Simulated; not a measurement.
# S, PBE: a self-consistent calculation at fixed positions

Program: an electronic-structure code (development build), plane waves with its own PAW datasets. The system is an isolated atom, molecule or cluster in a periodic box.

## Input

Lengths are in Å, energies in eV and positions fractional. Keys for the starting density, mixing and convergence are left out.

```yaml
crystal:
  lattice:
    - [5.976502, 0.0, 0.0]
    - [0.0, 9.575274, 0.0]
    - [0.0, 0.0, 8.017025]
  atoms:
    - { symbol: S, position: [0.683292, 0.829154, 0.961874] }
kpoints:
  mp_grid: { grid: [1, 1, 1], shift: [0.0, 0.0, 0.0] }
magnetization:
  spin_polarized: false
scf:
  occupations: { method: fermi_dirac }
  lower_state_search: "off"
hamiltonian:
  pseudopotentials: { kind: paw }
  xc: pbe
basis:
  ecutwfc: 420
```

## Result

- Free energy: -898.3172 eV per cell, -898.3172 eV per atom (its zero depends on the PAW datasets)
- Energy extrapolated to zero smearing: -898.1263 eV per cell
- Valence electrons: 6
- k-points at the start of the run: 1
- Spin: not polarised

Electrons near each atom are the smooth valence density's integral over a sphere (radii in Å: S 1.32). The spheres may overlap, only waves up to 11 Å⁻¹ are summed, and the values aren't ionic charges.

| Atom | Electrons |
|---|---|
| S 1 | 4.70 |

Long-wave Fourier components of the smooth valence density, as its integral over the cell times exp(-iG·r), in electrons:

| h k l | d, Å | Re | Im |
|---|---|---|---|
| 0 1 0 | 9.575 | 2.61 | 4.81 |
| 0 0 1 | 8.017 | 5.12 | 1.25 |
| 0 1 1 | 6.147 | 1.23 | 4.66 |
| 0 1 -1 | 6.147 | 3.24 | 3.57 |
| 1 0 0 | 5.976 | -1.95 | 4.37 |
| 1 1 0 | 5.070 | -4.36 | 0.34 |
| 1 -1 0 | 5.070 | 2.66 | 3.47 |
| 1 0 1 | 4.792 | -2.58 | 3.34 |
| 1 0 -1 | 4.792 | -0.75 | 4.15 |
| 0 2 0 | 4.788 | -2.28 | 3.52 |
| 1 1 1 | 4.285 | -3.82 | -0.62 |
| 1 1 -1 | 4.285 | -3.67 | 1.21 |
| 1 -1 1 | 4.285 | 1.56 | 3.54 |
| 1 -1 -1 | 4.285 | 3.01 | 2.42 |

This state isn't known to be the ground state.
